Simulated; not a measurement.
# PbSi2As2, r2SCAN: a self-consistent calculation at fixed positions

Program: an electronic-structure code (development build), plane waves with its own PAW datasets. The cell is a slab in vacuum. It was generated, and needn't be a real material.

## Input

Lengths are in Å, energies in eV and positions fractional. Keys for the starting density, mixing and convergence are left out.

```yaml
crystal:
  lattice:
    - [4.24659, 0.0, 0.0]
    - [-0.022545, -4.170936, 0.0]
    - [0.0, 0.0, 17.21807]
  atoms:
    - { symbol: Pb, position: [0.428821, 0.430929, 0.281027] }
    - { symbol: Si, position: [0.439206, 0.427497, 0.042339] }
    - { symbol: Si, position: [0.929114, 0.93406, 0.200395] }
    - { symbol: As, position: [0.430301, 0.945412, 0.122058] }
    - { symbol: As, position: [0.92721, 0.437297, 0.121353] }
kpoints:
  mp_grid: { grid: [4, 4, 1], shift: [0.0, 0.0, 0.0] }
magnetization:
  spin_polarized: false
scf:
  occupations: { method: methfessel_paxton, width: 0.1923 }
  lower_state_search: "off"
hamiltonian:
  pseudopotentials: { kind: paw }
  xc: r2scan
basis:
  ecutwfc: 500
```

## Result

- Free energy: -22924.3943 eV per cell, -4584.8789 eV per atom (its zero depends on the PAW datasets)
- Energy extrapolated to zero smearing: -22924.3900 eV per cell
- Valence electrons: 52
- k-points at the start of the run: 10
- Spin: not polarised

Electrons near each atom are the smooth valence density's integral over a sphere (radii in Å: Pb 1.40, Si 1.40, As 1.40). The spheres may overlap, only waves up to 11 Å⁻¹ are summed, and the values aren't ionic charges.

| Atom | Electrons |
|---|---|
| Pb 1 | 11.84 |
| Si 2 | 3.23 |
| Si 3 | 3.34 |
| As 4 | 14.21 |
| As 5 | 14.20 |

Long-wave Fourier components of the smooth valence density, as its integral over the cell times exp(-iG·r), in electrons:

| h k l | d, Å | Re | Im |
|---|---|---|---|
| 0 0 1 | 17.218 | 23.6 | -38.5 |
| 0 0 2 | 8.609 | -10.5 | -27.1 |
| 0 0 3 | 5.739 | -11.5 | -10.5 |
| 0 0 4 | 4.304 | -15.2 | -8.77 |
| 1 0 0 | 4.247 | -8.99 | -3.90 |
| 0 1 0 | 4.171 | -8.53 | -4.73 |
| 1 0 1 | 4.123 | -2.96 | 7.85 |
| 1 0 -1 | 4.123 | 3.68 | -6.86 |
| 0 1 1 | 4.054 | -3.18 | 6.75 |
| 0 1 -1 | 4.054 | 4.37 | -7.26 |
| 1 0 2 | 3.808 | 6.74 | -0.60 |
| 1 0 -2 | 3.808 | 3.15 | 5.59 |
| 0 1 2 | 3.754 | 5.72 | -1.22 |
| 0 1 -2 | 3.754 | 3.91 | 5.64 |

This state isn't known to be the ground state.
